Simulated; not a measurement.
# Ca4F7As, r2SCAN: a self-consistent calculation at fixed positions

Program: an electronic-structure code (development build), plane waves with its own PAW datasets. The cell is a crystal's, with a point defect. It was generated, and needn't be a real material.

## Input

Lengths are in Å, energies in eV and positions fractional. Keys for the starting density, mixing and convergence are left out.

```yaml
crystal:
  lattice:
    - [-2.685168, 0.030448, 2.632526]
    - [2.797065, -5.550613, 2.683528]
    - [2.718056, 5.5325, 2.72631]
  atoms:
    - { symbol: Ca, position: [0.013633, 0.251293, 0.756537] }
    - { symbol: Ca, position: [0.003721, 0.754445, 0.251649] }
    - { symbol: Ca, position: [0.503242, 0.250812, 0.255871] }
    - { symbol: Ca, position: [0.508076, 0.751586, 0.746802] }
    - { symbol: F, position: [0.996556, 0.133454, 0.373652] }
    - { symbol: F, position: [0.993911, 0.631539, 0.878011] }
    - { symbol: F, position: [0.498172, 0.128425, 0.876678] }
    - { symbol: F, position: [0.496301, 0.629446, 0.375409] }
    - { symbol: As, position: [0.000218, 0.376538, 0.123031] }
    - { symbol: F, position: [0.995067, 0.876129, 0.631451] }
    - { symbol: F, position: [0.497005, 0.372048, 0.626077] }
    - { symbol: F, position: [0.496988, 0.877298, 0.126305] }
kpoints:
  mp_grid: { grid: [5, 3, 3], shift: [0.0, 0.0, 0.0] }
magnetization:
  spin_polarized: false
scf:
  occupations: { method: cold, width: 0.0154 }
  lower_state_search: "off"
hamiltonian:
  pseudopotentials: { kind: paw }
  xc: r2scan
total_charge: 2
basis:
  ecutwfc: 500
```

## Result

- Free energy: -17849.1164 eV per cell, -1487.4264 eV per atom (its zero depends on the PAW datasets)
- Energy extrapolated to zero smearing: -17849.1163 eV per cell
- Valence electrons: 102
- k-points at the start of the run: 23
- Spin: not polarised

Electrons near each atom are the smooth valence density's integral over a sphere (radii in Å: Ca 1.40, F 0.96, As 1.40). The spheres may overlap, only waves up to 11 Å⁻¹ are summed, and the values aren't ionic charges.

| Atom | Electrons |
|---|---|
| Ca 1 | 8.61 |
| Ca 2 | 8.57 |
| Ca 3 | 8.80 |
| Ca 4 | 8.44 |
| F 5 | 6.67 |
| F 6 | 6.68 |
| F 7 | 6.68 |
| F 8 | 6.68 |
| As 9 | 13.87 |
| F 10 | 6.73 |
| F 11 | 6.73 |
| F 12 | 6.74 |

Long-wave Fourier components of the smooth valence density, as its integral over the cell times exp(-iG·r), in electrons:

| h k l | d, Å | Re | Im |
|---|---|---|---|
| 0 1 0 | 6.350 | -4.35 | -4.69 |
| 0 0 1 | 6.324 | 4.90 | -4.44 |
| 0 1 -1 | 5.541 | 0.13 | -6.17 |
| 0 1 1 | 3.862 | -5.31 | 0.07 |
| 1 0 0 | 3.759 | 4.96 | -0.15 |
| 0 2 -1 | 3.338 | -2.48 | 3.63 |
| 0 1 -2 | 3.327 | 1.53 | -3.62 |
| 1 -1 0 | 3.271 | -2.68 | 3.19 |
| 1 0 -1 | 3.241 | 4.16 | 2.98 |
| 1 0 1 | 3.222 | 4.10 | -3.14 |
| 1 1 0 | 3.200 | -4.13 | -2.99 |
| 0 2 0 | 3.175 | -25.0 | 5.58 |
| 0 0 2 | 3.162 | -23.6 | -4.12 |
| 1 -1 1 | 3.134 | -22.4 | 5.90 |

This state isn't known to be the ground state.
